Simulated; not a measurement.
# Cu6P2Se8, r2SCAN: a self-consistent calculation at fixed positions

Program: an electronic-structure code (development build), plane waves with its own PAW datasets. The cell is a slab in vacuum. It was generated, and needn't be a real material.

## Input

Lengths are in Å, energies in eV and positions fractional. Keys for the starting density, mixing and convergence are left out.

```yaml
crystal:
  lattice:
    - [10.08663, 0.0, 0.0]
    - [0.110993, 6.416129, 0.0]
    - [0.0, 0.0, 19.8103605]
  atoms:
    - { symbol: Cu, position: [0.64172, 0.521702, 0.59307017] }
    - { symbol: Cu, position: [0.20885, 0.963896, 0.54589809] }
    - { symbol: Cu, position: [0.840323, 0.98471, 0.60818162] }
    - { symbol: Cu, position: [0.011662, 0.48123, 0.53194197] }
    - { symbol: Cu, position: [0.560569, 0.031611, 0.48233845] }
    - { symbol: Cu, position: [0.71796, 0.521316, 0.39181839] }
    - { symbol: P, position: [0.924663, 0.006169, 0.4249803] }
    - { symbol: P, position: [0.352845, 0.505945, 0.4680006] }
    - { symbol: Se, position: [0.928499, 0.397025, 0.42195768] }
    - { symbol: Se, position: [0.330942, 0.880172, 0.47418858] }
    - { symbol: Se, position: [0.609966, 0.870045, 0.58540507] }
    - { symbol: Se, position: [0.1932, 0.379964, 0.54572664] }
    - { symbol: Se, position: [0.861785, 0.387003, 0.60529243] }
    - { symbol: Se, position: [0.998396, 0.864431, 0.52184881] }
    - { symbol: Se, position: [0.566799, 0.386822, 0.48969444] }
    - { symbol: Se, position: [0.723596, 0.899369, 0.39594483] }
kpoints:
  mp_grid: { grid: [2, 3, 1], shift: [0.5, 0.5, 0.0] }
magnetization:
  spin_polarized: false
scf:
  occupations: { method: fermi_dirac }
hamiltonian:
  pseudopotentials: { kind: paw }
  xc: r2scan
basis:
  ecutwfc: 500
```

## Result

- Free energy: -85126.2149 eV per cell, -5320.3884 eV per atom (its zero depends on the PAW datasets)
- Energy extrapolated to zero smearing: -85126.0490 eV per cell
- Valence electrons: 252
- k-points at the start of the run: 3
- Spin: not polarised

Electrons near each atom are the smooth valence density's integral over a sphere (radii in Å: Cu 1.40, P 1.39, Se 1.40). The spheres may overlap, only waves up to 11 Å⁻¹ are summed, and the values aren't ionic charges.

| Atom | Electrons |
|---|---|
| Cu 1 | 18.53 |
| Cu 2 | 19.04 |
| Cu 3 | 18.21 |
| Cu 4 | 19.40 |
| Cu 5 | 18.60 |
| Cu 6 | 18.33 |
| P 7 | 4.50 |
| P 8 | 4.35 |
| Se 9 | 14.97 |
| Se 10 | 15.48 |
| Se 11 | 15.08 |
| Se 12 | 15.50 |
| Se 13 | 15.10 |
| Se 14 | 15.24 |
| Se 15 | 15.16 |
| Se 16 | 15.11 |

Long-wave Fourier components of the smooth valence density, as the integral over the cell of the density times exp(-iG·r), in electrons:

| h k l | d, Å | Re | Im |
|---|---|---|---|
| 0 0 1 | 19.810 | -224 | 18.1 |
| 1 0 0 | 10.085 | 10.6 | 56.0 |
| 0 0 2 | 9.905 | 153 | -31.2 |
| 1 0 1 | 8.988 | -6.06 | -31.1 |
| 1 0 -1 | 8.988 | -10.6 | -47.9 |
| 1 0 2 | 7.067 | -2.64 | -16.9 |
| 1 0 -2 | 7.067 | 8.18 | 13.1 |
| 0 0 3 | 6.604 | -67.1 | 36.4 |
| 0 1 0 | 6.416 | -2.82 | 7.20 |
| 0 1 1 | 6.104 | 2.38 | -1.02 |
| 0 1 -1 | 6.104 | -1.13 | -10.5 |
| 1 0 3 | 5.524 | 13.5 | 66.8 |
| 1 0 -3 | 5.524 | -5.97 | 28.3 |
| 1 1 0 | 5.456 | -17.5 | -30.2 |

This state isn't known to be the ground state.
